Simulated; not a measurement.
# ILu, r2SCAN: a self-consistent calculation at fixed positions

Program: an electronic-structure code (development build), plane waves with its own PAW datasets. The cell is a known structure type with other elements put in, at an estimated volume. It was generated, and needn't be a real material.

## Input

Lengths are in Å, energies in eV and positions fractional. Keys for the starting density, mixing and convergence are left out.

```yaml
crystal:
  lattice:
    - [0.0, 3.158254, 3.158254]
    - [3.158254, 0.0, 3.158254]
    - [3.158254, 3.158254, 0.0]
  atoms:
    - { symbol: I, position: [0.5, 0.5, 0.5] }
    - { symbol: Lu, position: [0.0, 0.0, 0.0] }
kpoints:
  mp_grid: { grid: [5, 5, 5], shift: [0.0, 0.0, 0.0] }
magnetization:
  spin_polarized: false
scf:
  occupations: { method: cold, width: 0.1264 }
  lower_state_search: "off"
hamiltonian:
  pseudopotentials: { kind: paw }
  xc: r2scan
basis:
  ecutwfc: 500
```

## Result

- Free energy: -22271.8347 eV per cell, -11135.9173 eV per atom (its zero depends on the PAW datasets)
- Energy extrapolated to zero smearing: -22271.8298 eV per cell
- Valence electrons: 42
- k-points at the start of the run: 10
- Spin: not polarised

Electrons near each atom are the smooth valence density's integral over a sphere (radii in Å: I 1.40, Lu 1.40). The spheres may overlap, only waves up to 11 Å⁻¹ are summed, and the values aren't ionic charges.

| Atom | Electrons |
|---|---|
| I 1 | 15.17 |
| Lu 2 | 22.78 |

Long-wave Fourier components of the smooth valence density, as its integral over the cell times exp(-iG·r), in electrons:

| h k l | d, Å | Re | Im |
|---|---|---|---|
| 0 0 1 | 3.647 | 7.26 | 0.00 |
| 0 1 0 | 3.647 | 7.26 | 0.00 |
| 1 0 0 | 3.647 | 7.26 | 0.00 |
| 1 1 1 | 3.647 | 7.26 | 0.00 |
| 0 1 1 | 3.158 | 28.1 | 0.00 |
| 1 0 1 | 3.158 | 28.1 | 0.00 |
| 1 1 0 | 3.158 | 28.1 | 0.00 |
| 0 1 -1 | 2.233 | 21.4 | 0.00 |
| 1 0 -1 | 2.233 | 21.4 | 0.00 |
| 1 1 2 | 2.233 | 21.4 | 0.00 |
| 1 2 1 | 2.233 | 21.4 | 0.00 |
| 1 -1 0 | 2.233 | 21.4 | 0.00 |
| 2 1 1 | 2.233 | 21.4 | 0.00 |
| 0 1 2 | 1.905 | 5.94 | 0.00 |

This state isn't known to be the ground state.
